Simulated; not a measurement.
# As2Mg2Na2, a composed functional: a self-consistent calculation at fixed positions

Program: an electronic-structure code (development build), plane waves with its own PAW datasets. The cell matches entry 8103917 of the Crystallography Open Database, at 1.007 times its volume per atom.

## Input

Lengths are in Å, energies in eV and positions fractional. Keys for the starting density, mixing and convergence are left out.

```yaml
crystal:
  lattice:
    - [4.42675, 0.0, 0.0]
    - [0.0, 4.42675, 0.0]
    - [0.0, 0.0, 7.145739]
  atoms:
    - { symbol: As, position: [0.25, 0.25, 0.21441] }
    - { symbol: As, position: [0.75, 0.75, 0.78559] }
    - { symbol: Mg, position: [0.75, 0.25, 0.0] }
    - { symbol: Mg, position: [0.25, 0.75, 0.0] }
    - { symbol: Na, position: [0.25, 0.25, 0.63048] }
    - { symbol: Na, position: [0.75, 0.75, 0.36952] }
kpoints:
  mp_grid: { grid: [4, 4, 3], shift: [0.0, 0.0, 0.0] }
magnetization:
  spin_polarized: false
scf:
  occupations: { method: fermi_dirac, width: 0.0723 }
  lower_state_search: "off"
hamiltonian:
  pseudopotentials: { kind: paw }
  xc: { exchange: b88, correlation: pbe }
basis:
  ecutwfc: 420
```

## Result

- Free energy: -16566.4406 eV per cell, -2761.0734 eV per atom (its zero depends on the PAW datasets)
- Energy extrapolated to zero smearing: -16566.4405 eV per cell
- Valence electrons: 68
- k-points at the start of the run: 12
- Spin: not polarised

Electrons near each atom are the smooth valence density's integral over a sphere (radii in Å: As 1.40, Mg 1.40, Na 1.40). The spheres may overlap, only waves up to 11 Å⁻¹ are summed, and the values aren't ionic charges.

| Atom | Electrons |
|---|---|
| As 1 | 14.15 |
| As 2 | 14.15 |
| Mg 3 | 9.03 |
| Mg 4 | 9.03 |
| Na 5 | 8.20 |
| Na 6 | 8.20 |

Long-wave Fourier components of the smooth valence density, as its integral over the cell times exp(-iG·r), in electrons:

| h k l | d, Å | Re | Im |
|---|---|---|---|
| 0 0 1 | 7.146 | 13.2 | 0.00 |
| 0 1 1 | 3.763 | -12.1 | 0.00 |
| 0 1 -1 | 3.763 | 12.1 | 0.00 |
| 1 0 1 | 3.763 | -12.1 | 0.00 |
| 1 0 -1 | 3.763 | 12.1 | 0.00 |
| 0 0 2 | 3.573 | -6.09 | 0.00 |
| 1 1 0 | 3.130 | -19.9 | 0.00 |
| 1 -1 0 | 3.130 | 19.9 | 0.00 |
| 1 1 1 | 2.867 | 18.4 | 0.00 |
| 1 1 -1 | 2.867 | 18.4 | 0.00 |
| 1 -1 1 | 2.867 | -18.4 | 0.00 |
| 1 -1 -1 | 2.867 | -18.4 | 0.00 |
| 0 1 2 | 2.780 | -21.2 | 0.00 |
| 0 1 -2 | 2.780 | 21.2 | 0.00 |

This state isn't known to be the ground state.
